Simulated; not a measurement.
# CuO4Gd2, PBE: a self-consistent calculation at fixed positions

Program: an electronic-structure code (development build), plane waves with its own PAW datasets. The cell is disordered. It was generated, and needn't be a real material.

## Input

Lengths are in Å, energies in eV and positions fractional. Keys for the starting density, mixing and convergence are left out.

```yaml
crystal:
  lattice:
    - [4.387008, 0.134536, 0.772345]
    - [-0.100819, 4.633666, -0.091635]
    - [0.314981, 0.28036, 5.000468]
  atoms:
    - { symbol: Cu, position: [0.433214, 0.693271, 0.387964] }
    - { symbol: O, position: [0.962132, 0.422868, 0.99962] }
    - { symbol: O, position: [0.257832, 0.592944, 0.793914] }
    - { symbol: O, position: [0.864401, 0.771667, 0.010318] }
    - { symbol: O, position: [0.977139, 0.499823, 0.321026] }
    - { symbol: Gd, position: [0.886419, 0.011371, 0.545557] }
    - { symbol: Gd, position: [0.444698, 0.217644, 0.07268] }
kpoints:
  mp_grid: { grid: [4, 4, 4], shift: [0.5, 0.5, 0.0] }
magnetization:
  spin_polarized: false
scf:
  occupations: { method: fermi_dirac }
  lower_state_search: "off"
hamiltonian:
  pseudopotentials: { kind: paw }
  xc: pbe
basis:
  ecutwfc: 420
```

## Result

- Free energy: -27537.1627 eV per cell, -3933.8804 eV per atom (its zero depends on the PAW datasets)
- Energy extrapolated to zero smearing: -27536.3773 eV per cell
- Valence electrons: 79
- k-points at the start of the run: 32
- Spin: not polarised

Electrons near each atom are the smooth valence density's integral over a sphere (radii in Å: Cu 1.40, O 0.95, Gd 1.40). The spheres may overlap, only waves up to 11 Å⁻¹ are summed, and the values aren't ionic charges.

| Atom | Electrons |
|---|---|
| Cu 1 | 18.55 |
| O 2 | 5.54 |
| O 3 | 5.51 |
| O 4 | 5.49 |
| O 5 | 5.54 |
| Gd 6 | 15.88 |
| Gd 7 | 15.96 |

Long-wave Fourier components of the smooth valence density, as its integral over the cell times exp(-iG·r), in electrons:

| h k l | d, Å | Re | Im |
|---|---|---|---|
| 0 0 1 | 4.873 | -4.07 | -13.2 |
| 0 1 0 | 4.633 | -2.73 | 6.97 |
| 1 0 0 | 4.330 | -4.34 | -1.85 |
| 1 0 1 | 3.700 | -5.36 | 8.89 |
| 0 1 1 | 3.417 | -5.10 | -11.2 |
| 0 1 -1 | 3.301 | -9.49 | -22.8 |
| 1 -1 0 | 3.168 | 1.15 | 13.7 |
| 1 1 0 | 3.159 | 5.39 | 8.80 |
| 1 1 1 | 2.925 | -32.0 | 16.4 |
| 1 0 -1 | 2.913 | 1.17 | -13.0 |
| 1 -1 1 | 2.858 | -5.40 | -23.1 |
| 1 -1 -1 | 2.492 | -2.51 | -27.0 |
| 1 1 -1 | 2.442 | -12.9 | 6.50 |
| 0 0 2 | 2.437 | 16.6 | 5.91 |

This state isn't known to be the ground state.
